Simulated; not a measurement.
# Pb3Sm, BLYP: a self-consistent calculation at fixed positions

Program: an electronic-structure code (development build), plane waves with its own PAW datasets. The cell is a known structure type with other elements put in, then strained and with its atoms displaced. It was generated, and needn't be a real material.

## Input

Lengths are in Å, energies in eV and positions fractional. Keys for the starting density, mixing and convergence are left out.

```yaml
crystal:
  lattice:
    - [5.062569, -0.01257, -0.062402]
    - [-0.01257, 5.023918, -0.031944]
    - [-0.062402, -0.031944, 5.021838]
  atoms:
    - { symbol: Pb, position: [0.97497, 0.584696, 0.535148] }
    - { symbol: Pb, position: [0.484501, 0.016168, 0.603707] }
    - { symbol: Pb, position: [0.548065, 0.575526, 0.956899] }
    - { symbol: Sm, position: [0.978233, 0.93709, 0.994153] }
kpoints:
  mp_grid: { grid: [4, 4, 4], shift: [0.5, 0.0, 0.5] }
magnetization:
  spin_polarized: false
scf:
  occupations: { method: fermi_dirac }
  lower_state_search: "off"
hamiltonian:
  pseudopotentials: { kind: paw }
  xc: blyp
basis:
  ecutwfc: 420
```

## Result

- Free energy: -44064.4077 eV per cell, -11016.1019 eV per atom (its zero depends on the PAW datasets)
- Energy extrapolated to zero smearing: -44064.1524 eV per cell
- Valence electrons: 58
- k-points at the start of the run: 32
- Spin: not polarised

Electrons near each atom are the smooth valence density's integral over a sphere (radii in Å: Pb 1.40, Sm 1.40). The spheres may overlap, only waves up to 11 Å⁻¹ are summed, and the values aren't ionic charges.

| Atom | Electrons |
|---|---|
| Pb 1 | 12.14 |
| Pb 2 | 12.13 |
| Pb 3 | 12.19 |
| Sm 4 | 13.83 |

Long-wave Fourier components of the smooth valence density, as its integral over the cell times exp(-iG·r), in electrons:

| h k l | d, Å | Re | Im |
|---|---|---|---|
| 1 0 0 | 5.061 | 1.75 | 5.62 |
| 0 1 0 | 5.024 | 3.14 | 14.2 |
| 0 0 1 | 5.020 | 3.54 | 12.4 |
| 1 0 -1 | 3.609 | 0.84 | 8.57 |
| 1 -1 0 | 3.575 | 2.97 | -8.50 |
| 0 1 -1 | 3.574 | 3.77 | 2.23 |
| 1 1 0 | 3.556 | -2.17 | 2.33 |
| 0 1 1 | 3.529 | 0.38 | 6.14 |
| 1 0 1 | 3.521 | -0.24 | -1.93 |
| 1 1 -1 | 2.939 | 24.2 | 1.03 |
| 1 -1 -1 | 2.924 | 24.6 | 7.99 |
| 1 -1 1 | 2.901 | 27.7 | 1.35 |
| 1 1 1 | 2.866 | 24.7 | -7.25 |
| 2 0 0 | 2.531 | 23.7 | 1.62 |

This state isn't known to be the ground state.
